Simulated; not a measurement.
# TlAuY, r2SCAN: a self-consistent calculation at fixed positions

Program: an electronic-structure code (development build), plane waves with its own PAW datasets. The cell is a known structure type with other elements put in, then strained and with its atoms displaced. It was generated, and needn't be a real material.

## Input

Lengths are in Å, energies in eV and positions fractional. Keys for the starting density, mixing and convergence are left out.

```yaml
crystal:
  lattice:
    - [-0.038896, 3.228414, 3.245318]
    - [3.229933, -0.015862, 3.222284]
    - [3.242984, 3.218432, -0.028913]
  atoms:
    - { symbol: Tl, position: [0.972094, 0.987629, 0.025723] }
    - { symbol: Au, position: [0.320423, 0.237224, 0.212545] }
    - { symbol: "Y", position: [0.500158, 0.478821, 0.536198] }
kpoints:
  mp_grid: { grid: [5, 5, 5], shift: [0.0, 0.0, 0.5] }
magnetization:
  spin_polarized: false
scf:
  occupations: { method: cold, width: 0.1335 }
  lower_state_search: "off"
hamiltonian:
  pseudopotentials: { kind: paw }
  xc: r2scan
basis:
  ecutwfc: 500
```

## Result

- Free energy: -28482.4948 eV per cell, -9494.1649 eV per atom (its zero depends on the PAW datasets)
- Energy extrapolated to zero smearing: -28482.4967 eV per cell
- Valence electrons: 43
- k-points at the start of the run: 63
- Spin: not polarised

Electrons near each atom are the smooth valence density's integral over a sphere (radii in Å: Tl 1.40, Au 1.40, Y 1.40). The spheres may overlap, only waves up to 11 Å⁻¹ are summed, and the values aren't ionic charges.

| Atom | Electrons |
|---|---|
| Tl 1 | 11.62 |
| Au 2 | 18.27 |
| Y 3 | 9.02 |

Long-wave Fourier components of the smooth valence density, as its integral over the cell times exp(-iG·r), in electrons:

| h k l | d, Å | Re | Im |
|---|---|---|---|
| 1 0 0 | 3.775 | -4.12 | -11.1 |
| 0 0 1 | 3.759 | 5.33 | -13.4 |
| 0 1 0 | 3.739 | 3.12 | -14.0 |
| 1 1 1 | 3.715 | 3.73 | 15.0 |
| 0 1 1 | 3.256 | 1.25 | -5.06 |
| 1 1 0 | 3.248 | 1.21 | 7.06 |
| 1 0 1 | 3.231 | 0.77 | 1.38 |
| 1 0 -1 | 2.318 | 15.0 | -3.07 |
| 1 -1 0 | 2.303 | 16.0 | -4.36 |
| 0 1 -1 | 2.293 | 16.6 | 1.06 |
| 2 1 1 | 2.288 | 15.5 | -3.74 |
| 1 1 2 | 2.284 | 16.7 | -0.53 |
| 1 2 1 | 2.281 | 16.9 | 0.54 |
| 1 -1 -1 | 1.974 | 5.47 | 5.59 |

This state isn't known to be the ground state.
